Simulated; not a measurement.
# Lu4, a composed functional +U: a self-consistent calculation at fixed positions

Program: an electronic-structure code (development build), plane waves with its own PAW datasets. The cell is strained, with displaced atoms. It was generated, and needn't be a real material.

## Input

Lengths are in Å, energies in eV and positions fractional. Keys for the starting density, mixing and convergence are left out.

```yaml
crystal:
  lattice:
    - [5.198903, 3.047422, -0.06159]
    - [-1.742605, 3.064116, 0.012423]
    - [1.66944, 3.044631, 5.409695]
  atoms:
    - { symbol: Lu, position: [0.031626, 0.386347, 0.231947] }
    - { symbol: Lu, position: [0.504167, 0.858207, 0.254353] }
    - { symbol: Lu, position: [0.459516, 0.108559, 0.725918] }
    - { symbol: Lu, position: [0.941424, 0.731004, 0.732561] }
kpoints:
  mp_grid: { grid: [4, 5, 4], shift: [0.0, 0.0, 0.5] }
magnetization:
  spin_polarized: false
scf:
  occupations: { method: cold, width: 0.0529 }
  lower_state_search: "off"
hamiltonian:
  pseudopotentials: { kind: paw }
  xc: { exchange: r2scan, correlation: pbesol }
  hubbard:
    projectors: all-electron-ortho-atomic
    sites: [{ species: Lu, l: f, u_eff: 3.66 }]
basis:
  ecutwfc: 500
```

## Result

- Free energy: -59021.0321 eV per cell, -14755.2580 eV per atom (its zero depends on the PAW datasets)
- Energy extrapolated to zero smearing: -59021.0327 eV per cell
- Valence electrons: 100
- k-points at the start of the run: 40
- Spin: not polarised

Electrons near each atom are the smooth valence density's integral over a sphere (radii in Å: Lu 1.40). The spheres may overlap, only waves up to 11 Å⁻¹ are summed, and the values aren't ionic charges.

| Atom | Electrons |
|---|---|
| Lu 1 | 22.84 |
| Lu 2 | 22.84 |
| Lu 3 | 22.87 |
| Lu 4 | 22.85 |

Eigenvalues of the Hubbard occupation matrices (for one spin):

- Lu 1 4f: 1.00 1.00 1.00 1.00 1.00 1.00 1.00
- Lu 2 4f: 1.00 1.00 1.00 1.00 1.00 1.00 1.00
- Lu 3 4f: 1.00 1.00 1.00 1.00 1.00 1.00 1.00
- Lu 4 4f: 1.00 1.00 1.00 1.00 1.00 1.00 1.00

Long-wave Fourier components of the smooth valence density, as its integral over the cell times exp(-iG·r), in electrons:

| h k l | d, Å | Re | Im |
|---|---|---|---|
| 0 0 1 | 5.433 | -3.83 | -0.24 |
| 1 0 0 | 5.316 | -1.19 | -1.39 |
| 1 0 1 | 5.223 | -2.10 | -0.63 |
| 0 1 1 | 3.360 | -8.07 | 12.0 |
| 0 1 0 | 3.345 | 9.61 | 8.79 |
| 1 0 -1 | 3.133 | 8.03 | -0.36 |
| 1 0 2 | 3.076 | 0.21 | -2.32 |
| 1 1 1 | 3.060 | -42.1 | -0.83 |
| 1 -1 0 | 3.025 | -27.0 | -3.28 |
| 2 0 1 | 3.012 | -29.5 | -8.65 |
| 0 0 2 | 2.717 | -62.8 | -11.0 |
| 1 1 0 | 2.671 | -46.1 | 0.70 |
| 1 -1 -1 | 2.662 | -52.9 | -9.20 |
| 1 1 2 | 2.662 | 48.7 | 8.17 |

This state isn't known to be the ground state.
